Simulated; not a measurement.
# NaRhK2F6, PBE: a self-consistent calculation at fixed positions

Program: an electronic-structure code (development build), plane waves with its own PAW datasets. The cell is a known structure type with other elements put in, at an estimated volume. It was generated, and needn't be a real material.

## Input

Lengths are in Å, energies in eV and positions fractional. Keys for the starting density, mixing and convergence are left out.

```yaml
crystal:
  lattice:
    - [0.0, 4.134376, 4.134376]
    - [4.134376, 0.0, 4.134376]
    - [4.134376, 4.134376, 0.0]
  atoms:
    - { symbol: Na, position: [0.5, 0.5, 0.5] }
    - { symbol: Rh, position: [0.0, 0.0, 0.0] }
    - { symbol: K, position: [0.25, 0.25, 0.25] }
    - { symbol: K, position: [0.75, 0.75, 0.75] }
    - { symbol: F, position: [0.766, 0.234, 0.234] }
    - { symbol: F, position: [0.234, 0.766, 0.234] }
    - { symbol: F, position: [0.234, 0.766, 0.766] }
    - { symbol: F, position: [0.766, 0.234, 0.766] }
    - { symbol: F, position: [0.234, 0.234, 0.766] }
    - { symbol: F, position: [0.766, 0.766, 0.234] }
kpoints:
  mp_grid: { grid: [4, 4, 4], shift: [0.0, 0.0, 0.0] }
magnetization:
  spin_polarized: false
scf:
  occupations: { method: fermi_dirac, width: 0.0286 }
  lower_state_search: "off"
hamiltonian:
  pseudopotentials: { kind: paw }
  xc: pbe
basis:
  ecutwfc: 420
```

## Result

- Free energy: -15821.9564 eV per cell, -1582.1956 eV per atom (its zero depends on the PAW datasets)
- Energy extrapolated to zero smearing: -15821.9564 eV per cell
- Valence electrons: 86
- k-points at the start of the run: 8
- Spin: not polarised

Electrons near each atom are the smooth valence density's integral over a sphere (radii in Å: Na 1.40, Rh 1.40, K 1.40, F 0.96). The spheres may overlap, only waves up to 11 Å⁻¹ are summed, and the values aren't ionic charges.

| Atom | Electrons |
|---|---|
| Na 1 | 8.60 |
| Rh 2 | 17.08 |
| K 3 | 7.82 |
| K 4 | 7.82 |
| F 5 | 6.74 |
| F 6 | 6.74 |
| F 7 | 6.74 |
| F 8 | 6.74 |
| F 9 | 6.74 |
| F 10 | 6.74 |

Long-wave Fourier components of the smooth valence density, as its integral over the cell times exp(-iG·r), in electrons:

| h k l | d, Å | Re | Im |
|---|---|---|---|
| 0 0 1 | 4.774 | 9.86 | 0.00 |
| 0 1 0 | 4.774 | 9.86 | 0.00 |
| 1 0 0 | 4.774 | 9.86 | 0.00 |
| 1 1 1 | 4.774 | 9.86 | 0.00 |
| 0 1 1 | 4.134 | 20.3 | 0.00 |
| 1 0 1 | 4.134 | 20.3 | 0.00 |
| 1 1 0 | 4.134 | 20.3 | 0.00 |
| 1 2 1 | 2.923 | 16.3 | 0.00 |
| 2 1 1 | 2.923 | 16.3 | 0.00 |
| 0 1 -1 | 2.923 | 16.3 | 0.00 |
| 1 0 -1 | 2.923 | 16.3 | 0.00 |
| 1 1 2 | 2.923 | 16.3 | 0.00 |
| 1 -1 0 | 2.923 | 16.3 | 0.00 |
| 0 1 2 | 2.493 | 1.84 | 0.00 |

This state isn't known to be the ground state.
